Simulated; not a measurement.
# CrO2H, PBE0: a self-consistent calculation at fixed positions

Program: an electronic-structure code (development build), plane waves with its own PAW datasets. The cell matches entry 9012133 of the Crystallography Open Database, at 0.972 times its volume per atom.

## Input

Lengths are in Å, energies in eV and positions fractional. Keys for the starting density, mixing and convergence are left out.

```yaml
crystal:
  lattice:
    - [1.47826549, 0.85348166, 4.45047549]
    - [-1.47826549, 0.85348166, 4.45047549]
    - [0.0, -1.70695341, 4.45047549]
  atoms:
    - { symbol: Cr, position: [0.0, 0.0, 0.0], spin: 3.0 }
    - { symbol: O, position: [0.6, 0.6, 0.6], spin: 0.0 }
    - { symbol: O, position: [0.4091, 0.4091, 0.4091], spin: 0.0 }
    - { symbol: H, position: [0.4868, 0.4868, 0.4868], spin: 0.0 }
kpoints:
  mp_grid: { grid: [4, 4, 4], shift: [0, 0, 0] }
magnetization:
  spin_polarized: true
scf:
  occupations: { method: fermi_dirac }
hamiltonian:
  pseudopotentials: { kind: paw }
  xc: pbe0
basis:
  ecutwfc: 420
```

## Result

The hybrid ran on the mesh above. Its free energy and density were then corrected to a 7×7×7 mesh, by adding the change that a PBE run showed between the two meshes.

- Free energy: -4529.8390 eV per cell, -1132.4598 eV per atom (its zero depends on the PAW datasets)
- Valence electrons: 27
- k-points at the start of the run: 13
- Spin: collinear
- Total spin moment of the cell: about 3.0 μB

Electrons near each atom are the smooth valence density's integral over a sphere (radii in Å: Cr 1.40, O 0.95, H 0.66). The spheres may overlap, only waves up to 11 Å⁻¹ are summed, and the values aren't ionic charges. The spin moments are the program's own, from other spheres that don't overlap.

| Atom | Electrons | Spin moment, μB |
|---|---|---|
| Cr 1 | 14.37 | 2.42 |
| O 2 | 5.86 | 0.01 |
| O 3 | 5.97 | 0.00 |
| H 4 | 0.91 | 0.01 |

Long-wave Fourier components of the smooth valence density, as the integral over the cell of the density times exp(-iG·r), in electrons:

| h k l | d, Å | Re | Im |
|---|---|---|---|
| 1 1 1 | 4.450 | 13.0 | -0.35 |
| 0 0 1 | 2.515 | 1.22 | 0.17 |
| 0 1 0 | 2.515 | 1.22 | 0.17 |
| 1 0 0 | 2.515 | 1.22 | 0.17 |
| 1 0 1 | 2.391 | 11.0 | -0.11 |
| 0 1 1 | 2.391 | 11.0 | -0.11 |
| 1 1 0 | 2.391 | 11.0 | -0.11 |
| 2 2 2 | 2.225 | 1.47 | 1.23 |
| 1 1 2 | 2.032 | 2.47 | 0.67 |
| 2 1 1 | 2.032 | 2.47 | 0.67 |
| 1 2 1 | 2.032 | 2.47 | 0.67 |
| 2 1 2 | 1.848 | 11.2 | -0.92 |
| 2 2 1 | 1.848 | 11.2 | -0.92 |
| 1 2 2 | 1.848 | 11.2 | -0.92 |

This state isn't known to be the ground state. The atoms' spin moments are those before the correction to the finer mesh. A hybrid can settle in a wrong state on a partly filled d or f shell, so these values are doubtful.
